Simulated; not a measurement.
# CeB6, r2SCAN: a self-consistent calculation at fixed positions

Program: an electronic-structure code (development build), plane waves with its own PAW datasets. The cell matches entry 2103134 of the Crystallography Open Database, at 0.976 times its volume per atom.

## Input

Lengths are in Å, energies in eV and positions fractional. Keys for the starting density, mixing and convergence are left out.

```yaml
crystal:
  lattice:
    - [4.10516456, 0.0, 0.0]
    - [0.0, 4.10516456, 0.0]
    - [0.0, 0.0, 4.10516456]
  atoms:
    - { symbol: Ce, position: [0.5, 0.5, 0.5] }
    - { symbol: B, position: [0.0, 0.0, 0.2972] }
    - { symbol: B, position: [0.0, 0.0, 0.7028] }
    - { symbol: B, position: [0.2972, 0.0, 0.0] }
    - { symbol: B, position: [0.7028, 0.0, 0.0] }
    - { symbol: B, position: [0.0, 0.2972, 0.0] }
    - { symbol: B, position: [0.0, 0.7028, 0.0] }
  symmetry: { detect: false, time_reversal: true }
kpoints:
  mp_grid: { grid: [5, 5, 5], shift: [0.5, 0.5, 0.5] }
magnetization:
  spin_polarized: true
scf:
  occupations: { method: fermi_dirac, width: 0.0229 }
  lower_state_search: "off"
hamiltonian:
  pseudopotentials: { kind: paw }
  xc: r2scan
basis:
  ecutwfc: 500
```

## Result

- Free energy: -7533.0990 eV per cell, -1076.1570 eV per atom (its zero depends on the PAW datasets)
- Energy extrapolated to zero smearing: -7533.0965 eV per cell
- Valence electrons: 30
- k-points at the start of the run: 63
- Spin: collinear
- Total spin moment of the cell: about 1.2 μB

Electrons near each atom are the smooth valence density's integral over a sphere (radii in Å: Ce 1.40, B 1.15). The spheres may overlap, only waves up to 11 Å⁻¹ are summed, and the values aren't ionic charges. The spin moments are the program's own, from other spheres that don't overlap.

| Atom | Electrons | Spin moment, μB |
|---|---|---|
| Ce 1 | 9.31 | 1.06 |
| B 2 | 3.71 | 0.00 |
| B 3 | 3.71 | 0.00 |
| B 4 | 3.71 | 0.00 |
| B 5 | 3.71 | 0.00 |
| B 6 | 3.71 | 0.00 |
| B 7 | 3.71 | 0.00 |

Long-wave Fourier components of the smooth valence density, as its integral over the cell times exp(-iG·r), in electrons:

| h k l | d, Å | Re | Im |
|---|---|---|---|
| 0 0 1 | 4.105 | 0.03 | 0.00 |
| 0 1 0 | 4.105 | 0.03 | 0.00 |
| 1 0 0 | 4.105 | 0.03 | 0.00 |
| 0 1 1 | 2.903 | 5.44 | 0.00 |
| 0 1 -1 | 2.903 | 5.44 | 0.00 |
| 1 0 1 | 2.903 | 5.44 | 0.00 |
| 1 0 -1 | 2.903 | 5.44 | 0.00 |
| 1 1 0 | 2.903 | 5.44 | 0.00 |
| 1 -1 0 | 2.903 | 5.44 | 0.00 |
| 1 1 1 | 2.370 | -4.48 | 0.00 |
| 1 1 -1 | 2.370 | -4.48 | 0.00 |
| 1 -1 1 | 2.370 | -4.48 | 0.00 |
| 1 -1 -1 | 2.370 | -4.50 | 0.00 |
| 0 0 2 | 2.053 | 3.19 | 0.00 |

This state isn't known to be the ground state. An open f shell has many self-consistent states, and a run often ends in a higher one.
